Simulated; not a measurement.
# Ti, a composed functional: a self-consistent calculation at fixed positions

Program: an electronic-structure code (development build), plane waves with its own PAW datasets. The system is an isolated atom, molecule or cluster in a periodic box.

## Input

Lengths are in Å, energies in eV and positions fractional. Keys for the starting density, mixing and convergence are left out.

```yaml
crystal:
  lattice:
    - [9.928221, 0.0, 0.0]
    - [0.0, 10.301615, 0.0]
    - [0.0, 0.0, 9.968095]
  atoms:
    - { symbol: Ti, position: [0.5, 0.5, 0.5], spin: 2.0 }
kpoints:
  mp_grid: { grid: [1, 1, 1], shift: [0.0, 0.0, 0.0] }
magnetization:
  spin_polarized: true
scf:
  occupations: { method: gaussian, width: 0.1157 }
hamiltonian:
  pseudopotentials: { kind: paw }
  xc: { exchange: { rpw86: 0.56, b88: 0.44 }, correlation: lda }
basis:
  ecutwfc: 420
```

## Result

- Free energy: -2533.0881 eV per cell, -2533.0881 eV per atom (its zero depends on the PAW datasets)
- Energy extrapolated to zero smearing: -2533.0609 eV per cell
- Valence electrons: 12
- k-points at the start of the run: 1 (the crystal's symmetry wasn't imposed)
- Spin: collinear
- Total spin moment of the cell: about 2.5 μB

Electrons near each atom are the smooth valence density's integral over a sphere (radii in Å: Ti 1.40). The spheres may overlap, only waves up to 11 Å⁻¹ are summed, and the values aren't ionic charges. The spin moments are the program's own, from other spheres that don't overlap.

| Atom | Electrons | Spin moment, μB |
|---|---|---|
| Ti 1 | 10.40 | 2.55 |

Long-wave Fourier components of the smooth valence density, as its integral over the cell times exp(-iG·r), in electrons:

| h k l | d, Å | Re | Im |
|---|---|---|---|
| 0 1 0 | 10.302 | -11.3 | 0.00 |
| 0 0 1 | 9.968 | -11.2 | 0.00 |
| 1 0 0 | 9.928 | -11.2 | 0.00 |
| 0 1 1 | 7.163 | 10.6 | 0.00 |
| 0 1 -1 | 7.163 | 10.6 | 0.00 |
| 1 1 0 | 7.149 | 10.6 | 0.00 |
| 1 -1 0 | 7.149 | 10.6 | 0.00 |
| 1 0 1 | 7.034 | 10.6 | 0.00 |
| 1 0 -1 | 7.034 | 10.6 | 0.00 |
| 1 1 1 | 5.809 | -10.1 | 0.00 |
| 1 1 -1 | 5.809 | -10.1 | 0.00 |
| 1 -1 1 | 5.809 | -10.1 | 0.00 |
| 1 -1 -1 | 5.809 | -10.1 | 0.00 |
| 0 2 0 | 5.151 | 9.71 | 0.00 |

This state isn't known to be the ground state.
